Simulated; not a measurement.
# BPd3, PBEsol: a self-consistent calculation at fixed positions

Program: an electronic-structure code (development build), plane waves with its own PAW datasets. The cell is a crystal's, with a point defect. It was generated, and needn't be a real material.

## Input

Lengths are in Å, energies in eV and positions fractional. Keys for the starting density, mixing and convergence are left out.

```yaml
crystal:
  lattice:
    - [4.153256, 0.021753, -0.001996]
    - [0.021753, 4.147004, 0.014381]
    - [-0.001996, 0.014381, 4.128541]
  atoms:
    - { symbol: B, position: [0.523243, 0.508238, 0.523917] }
    - { symbol: Pd, position: [0.05868, 0.467255, 0.507502] }
    - { symbol: Pd, position: [0.45729, 0.004956, 0.495006] }
    - { symbol: Pd, position: [0.486208, 0.487905, 0.984937] }
kpoints:
  mp_grid: { grid: [4, 4, 4], shift: [0.0, 0.0, 0.5] }
magnetization:
  spin_polarized: false
scf:
  occupations: { method: fermi_dirac }
  lower_state_search: "off"
hamiltonian:
  pseudopotentials: { kind: paw }
  xc: pbesol
basis:
  ecutwfc: 420
```

## Result

- Free energy: -20871.1285 eV per cell, -5217.7821 eV per atom (its zero depends on the PAW datasets)
- Energy extrapolated to zero smearing: -20871.0872 eV per cell
- Valence electrons: 57
- k-points at the start of the run: 32
- Spin: not polarised

Electrons near each atom are the smooth valence density's integral over a sphere (radii in Å: B 1.15, Pd 1.40). The spheres may overlap, only waves up to 11 Å⁻¹ are summed, and the values aren't ionic charges.

| Atom | Electrons |
|---|---|
| B 1 | 3.51 |
| Pd 2 | 17.48 |
| Pd 3 | 17.41 |
| Pd 4 | 17.43 |

Long-wave Fourier components of the smooth valence density, as its integral over the cell times exp(-iG·r), in electrons:

| h k l | d, Å | Re | Im |
|---|---|---|---|
| 1 0 0 | 4.153 | -16.4 | -9.82 |
| 0 1 0 | 4.147 | -15.7 | -4.28 |
| 0 0 1 | 4.128 | -16.0 | 1.89 |
| 1 1 0 | 2.950 | -9.82 | 0.86 |
| 0 1 1 | 2.936 | -10.1 | -0.44 |
| 1 0 -1 | 2.929 | -9.77 | 6.47 |
| 1 0 1 | 2.926 | -9.43 | 5.53 |
| 1 -1 0 | 2.919 | -7.69 | 2.87 |
| 0 1 -1 | 2.916 | -10.4 | 3.92 |
| 1 1 1 | 2.405 | 26.6 | 3.20 |
| 1 1 -1 | 2.395 | 27.0 | 1.41 |
| 1 -1 -1 | 2.390 | 25.5 | -3.14 |
| 1 -1 1 | 2.377 | 24.7 | -1.22 |
| 2 0 0 | 2.076 | 20.7 | -0.11 |

This state isn't known to be the ground state.
